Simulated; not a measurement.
# Br4, r2SCAN: a self-consistent calculation at fixed positions

Program: an electronic-structure code (development build), plane waves with its own PAW datasets. The cell is strained, with displaced atoms. It was generated, and needn't be a real material.

## Input

Lengths are in Å, energies in eV and positions fractional. Keys for the starting density, mixing and convergence are left out.

```yaml
crystal:
  lattice:
    - [3.398176, 2.295659, -0.002931]
    - [3.400774, -2.299478, 0.006867]
    - [-0.00521, 0.019064, -9.006678]
  atoms:
    - { symbol: Br, position: [0.141183, 0.869996, 0.885577] }
    - { symbol: Br, position: [0.370044, 0.643089, 0.38174] }
    - { symbol: Br, position: [0.867637, 0.12595, 0.107112] }
    - { symbol: Br, position: [0.636685, 0.344412, 0.6162] }
kpoints:
  mp_grid: { grid: [5, 5, 2], shift: [0.5, 0.5, 0.5] }
magnetization:
  spin_polarized: false
scf:
  occupations: { method: fermi_dirac }
  lower_state_search: "off"
hamiltonian:
  pseudopotentials: { kind: paw }
  xc: r2scan
basis:
  ecutwfc: 500
```

## Result

- Free energy: -11171.2619 eV per cell, -2792.8155 eV per atom (its zero depends on the PAW datasets)
- Energy extrapolated to zero smearing: -11171.2616 eV per cell
- Valence electrons: 28
- k-points at the start of the run: 25
- Spin: not polarised

Electrons near each atom are the smooth valence density's integral over a sphere (radii in Å: Br 1.40). The spheres may overlap, only waves up to 11 Å⁻¹ are summed, and the values aren't ionic charges.

| Atom | Electrons |
|---|---|
| Br 1 | 5.96 |
| Br 2 | 5.88 |
| Br 3 | 5.97 |
| Br 4 | 5.88 |

Long-wave Fourier components of the smooth valence density, as its integral over the cell times exp(-iG·r), in electrons:

| h k l | d, Å | Re | Im |
|---|---|---|---|
| 0 0 1 | 9.007 | 0.30 | 0.16 |
| 0 0 2 | 4.503 | 2.62 | 0.09 |
| 0 1 0 | 3.809 | 0.77 | -0.11 |
| 1 0 0 | 3.805 | -0.12 | -0.03 |
| 0 1 -1 | 3.514 | 6.22 | -0.10 |
| 1 0 1 | 3.509 | 6.89 | -0.03 |
| 0 1 1 | 3.503 | 7.36 | 0.33 |
| 1 0 -1 | 3.502 | 7.06 | -0.20 |
| 1 1 0 | 3.400 | 13.1 | 0.02 |
| 1 1 -1 | 3.182 | 0.36 | -0.21 |
| 1 1 1 | 3.179 | 0.00 | -0.08 |
| 0 0 3 | 3.002 | 0.60 | -0.14 |
| 0 1 -2 | 2.914 | 8.41 | -0.03 |
| 1 0 2 | 2.911 | 8.10 | 0.05 |

This state isn't known to be the ground state.
